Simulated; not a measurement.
# Ni2P2, PBE: a self-consistent calculation at fixed positions

Program: an electronic-structure code (development build), plane waves with its own PAW datasets. The cell is a known structure type with other elements put in, at an estimated volume. It was generated, and needn't be a real material.

## Input

Lengths are in Å, energies in eV and positions fractional. Keys for the starting density, mixing and convergence are left out.

```yaml
crystal:
  lattice:
    - [4.97265291, 2.48632645, 2.48632645]
    - [2.48632645, 4.97265291, 2.48632645]
    - [2.48632645, 2.48632645, 4.97265291]
  atoms:
    - { symbol: Ni, position: [0.0, 0.0, 0.0], spin: 3.0 }
    - { symbol: Ni, position: [0.5, 0.5, 0.5], spin: 3.0 }
    - { symbol: P, position: [0.25, 0.25, 0.25] }
    - { symbol: P, position: [0.75, 0.75, 0.75] }
kpoints:
  mp_grid: { grid: [6, 6, 6], shift: [0.0, 0.0, 0.0] }
magnetization:
  spin_polarized: true
scf:
  occupations: { method: fermi_dirac, width: 0.049 }
hamiltonian:
  pseudopotentials: { kind: paw }
  xc: pbe
basis:
  ecutwfc: 420
```

## Result

- Free energy: -13190.6916 eV per cell, -3297.6729 eV per atom (its zero depends on the PAW datasets)
- Energy extrapolated to zero smearing: -13190.6794 eV per cell
- Valence electrons: 46
- k-points at the start of the run: 32
- Spin: collinear, with every site's spin moment under 0.01 μB

Electrons near each atom are the smooth valence density's integral over a sphere (radii in Å: Ni 1.38, P 1.39). The spheres may overlap, only waves up to 11 Å⁻¹ are summed, and the values aren't ionic charges.

| Atom | Electrons |
|---|---|
| Ni 1 | 17.57 |
| Ni 2 | 17.57 |
| P 3 | 4.34 |
| P 4 | 4.34 |

Long-wave Fourier components of the smooth valence density, as the integral over the cell of the density times exp(-iG·r), in electrons:

| h k l | d, Å | Re | Im |
|---|---|---|---|
| 0 1 1 | 2.871 | 23.5 | 0.00 |
| 1 1 0 | 2.871 | 23.5 | 0.00 |
| 1 0 1 | 2.871 | 23.5 | 0.00 |
| 2 2 2 | 2.871 | 23.5 | 0.00 |
| 1 2 1 | 2.486 | 26.4 | 0.00 |
| 2 1 1 | 2.486 | 26.4 | 0.00 |
| 1 1 2 | 2.486 | 26.4 | 0.00 |
| 0 1 -1 | 1.758 | 18.7 | 0.00 |
| 1 0 -1 | 1.758 | 18.7 | 0.00 |
| 1 -1 0 | 1.758 | 18.7 | 0.00 |
| 2 3 3 | 1.758 | 18.7 | 0.00 |
| 3 2 3 | 1.758 | 18.7 | 0.00 |
| 3 3 2 | 1.758 | 18.7 | 0.00 |
| 0 0 2 | 1.499 | 16.0 | 0.00 |

This state isn't known to be the ground state.
